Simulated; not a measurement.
# TmSc, PBE: a self-consistent calculation at fixed positions

Program: an electronic-structure code (development build), plane waves with its own PAW datasets. The cell is a known structure type with other elements put in, then strained and with its atoms displaced. It was generated, and needn't be a real material.

## Input

Lengths are in Å, energies in eV and positions fractional. Keys for the starting density, mixing and convergence are left out.

```yaml
crystal:
  lattice:
    - [3.897724, -0.004382, -0.004716]
    - [-0.004382, 3.850122, 0.002369]
    - [-0.004716, 0.002369, 3.914263]
  atoms:
    - { symbol: Tm, position: [0.520362, 0.551494, 0.581454] }
    - { symbol: Sc, position: [0.003156, 0.044005, 0.970194] }
kpoints:
  mp_grid: { grid: [5, 5, 5], shift: [0.0, 0.0, 0.5] }
magnetization:
  spin_polarized: false
scf:
  occupations: { method: fermi_dirac }
  lower_state_search: "off"
hamiltonian:
  pseudopotentials: { kind: paw }
  xc: pbe
basis:
  ecutwfc: 420
```

## Result

- Free energy: -15046.7989 eV per cell, -7523.3995 eV per atom (its zero depends on the PAW datasets)
- Energy extrapolated to zero smearing: -15046.6178 eV per cell
- Valence electrons: 34
- k-points at the start of the run: 63
- Spin: not polarised

Electrons near each atom are the smooth valence density's integral over a sphere (radii in Å: Tm 1.40, Sc 1.40). The spheres may overlap, only waves up to 11 Å⁻¹ are summed, and the values aren't ionic charges.

| Atom | Electrons |
|---|---|
| Tm 1 | 20.92 |
| Sc 2 | 9.45 |

Long-wave Fourier components of the smooth valence density, as its integral over the cell times exp(-iG·r), in electrons:

| h k l | d, Å | Re | Im |
|---|---|---|---|
| 0 0 1 | 3.914 | -8.15 | 10.2 |
| 1 0 0 | 3.898 | -10.2 | 2.14 |
| 0 1 0 | 3.850 | -9.64 | 3.61 |
| 1 0 -1 | 2.765 | 19.6 | 4.43 |
| 1 0 1 | 2.759 | 17.7 | -7.99 |
| 0 1 1 | 2.747 | 15.8 | -11.6 |
| 0 1 -1 | 2.743 | 19.8 | 0.22 |
| 1 -1 0 | 2.742 | 20.2 | 4.36 |
| 1 1 0 | 2.736 | 18.9 | -8.18 |
| 1 -1 -1 | 2.249 | -5.16 | -8.10 |
| 1 1 -1 | 2.243 | -8.77 | -2.96 |
| 1 -1 1 | 2.243 | -8.07 | 6.04 |
| 1 1 1 | 2.242 | -2.73 | 10.1 |
| 0 0 2 | 1.957 | 9.77 | -8.33 |

This state isn't known to be the ground state.
